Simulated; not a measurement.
# WF6Rb2Na, PBE0: a self-consistent calculation at fixed positions

Program: an electronic-structure code (development build), plane waves with its own PAW datasets. The cell is a known structure type with other elements put in, then strained and with its atoms displaced. It was generated, and needn't be a real material.

## Input

Lengths are in Å, energies in eV and positions fractional. Keys for the starting density, mixing and convergence are left out.

```yaml
crystal:
  lattice:
    - [0.167918, 4.285422, 4.223898]
    - [4.564537, 0.11072, 4.281097]
    - [4.608869, 4.386953, 0.066387]
  atoms:
    - { symbol: W, position: [0.004989, 0.96779, 0.029229] }
    - { symbol: F, position: [0.803385, 0.232405, 0.21124] }
    - { symbol: F, position: [0.168356, 0.764781, 0.27005] }
    - { symbol: F, position: [0.226692, 0.811623, 0.781524] }
    - { symbol: F, position: [0.787887, 0.24637, 0.770664] }
    - { symbol: F, position: [0.220274, 0.235045, 0.727622] }
    - { symbol: F, position: [0.733735, 0.757454, 0.241228] }
    - { symbol: Rb, position: [0.289936, 0.258481, 0.210626] }
    - { symbol: Rb, position: [0.786515, 0.723049, 0.742978] }
    - { symbol: Na, position: [0.518437, 0.519301, 0.505404] }
kpoints:
  mp_grid: { grid: [2, 2, 2], shift: [0, 0, 0] }
magnetization:
  spin_polarized: false
scf:
  occupations: { method: fermi_dirac }
hamiltonian:
  pseudopotentials: { kind: paw }
  xc: pbe0
basis:
  ecutwfc: 420
```

## Result

The hybrid ran on the mesh above. Its free energy and density were then corrected to a 4×4×4 mesh, by adding the change that a PBE run showed between the two meshes.

- Free energy: -23263.4576 eV per cell, -2326.3458 eV per atom (its zero depends on the PAW datasets)
- Valence electrons: 83
- k-points at the start of the run: 8
- Spin: not polarised

Electrons near each atom are the smooth valence density's integral over a sphere (radii in Å: W 1.40, F 0.96, Rb 1.40, Na 1.40). The spheres may overlap, only waves up to 11 Å⁻¹ are summed, and the values aren't ionic charges.

| Atom | Electrons |
|---|---|
| W 1 | 13.53 |
| F 2 | 6.77 |
| F 3 | 6.91 |
| F 4 | 6.86 |
| F 5 | 6.78 |
| F 6 | 6.76 |
| F 7 | 6.81 |
| Rb 8 | 7.47 |
| Rb 9 | 7.48 |
| Na 10 | 8.53 |

Long-wave Fourier components of the smooth valence density, as its integral over the cell times exp(-iG·r), in electrons:

| h k l | d, Å | Re | Im |
|---|---|---|---|
| 1 1 1 | 5.127 | 12.5 | 1.77 |
| 0 0 1 | 5.025 | 6.40 | -1.46 |
| 0 1 0 | 4.962 | 6.13 | 2.37 |
| 1 0 0 | 4.877 | 11.0 | 1.20 |
| 0 1 1 | 4.497 | 19.6 | -2.63 |
| 1 0 1 | 4.277 | 18.6 | -0.09 |
| 1 1 0 | 4.218 | 17.0 | -1.82 |
| 1 1 2 | 3.177 | 12.9 | 4.95 |
| 1 2 1 | 3.121 | 13.2 | -1.41 |
| 1 0 -1 | 3.034 | 10.6 | 0.75 |
| 1 -1 0 | 3.027 | 13.1 | -4.97 |
| 2 1 1 | 3.005 | 13.5 | -13.8 |
| 0 1 -1 | 3.002 | 10.6 | -0.43 |
| 1 2 2 | 2.743 | -0.51 | 5.39 |

This state isn't known to be the ground state.
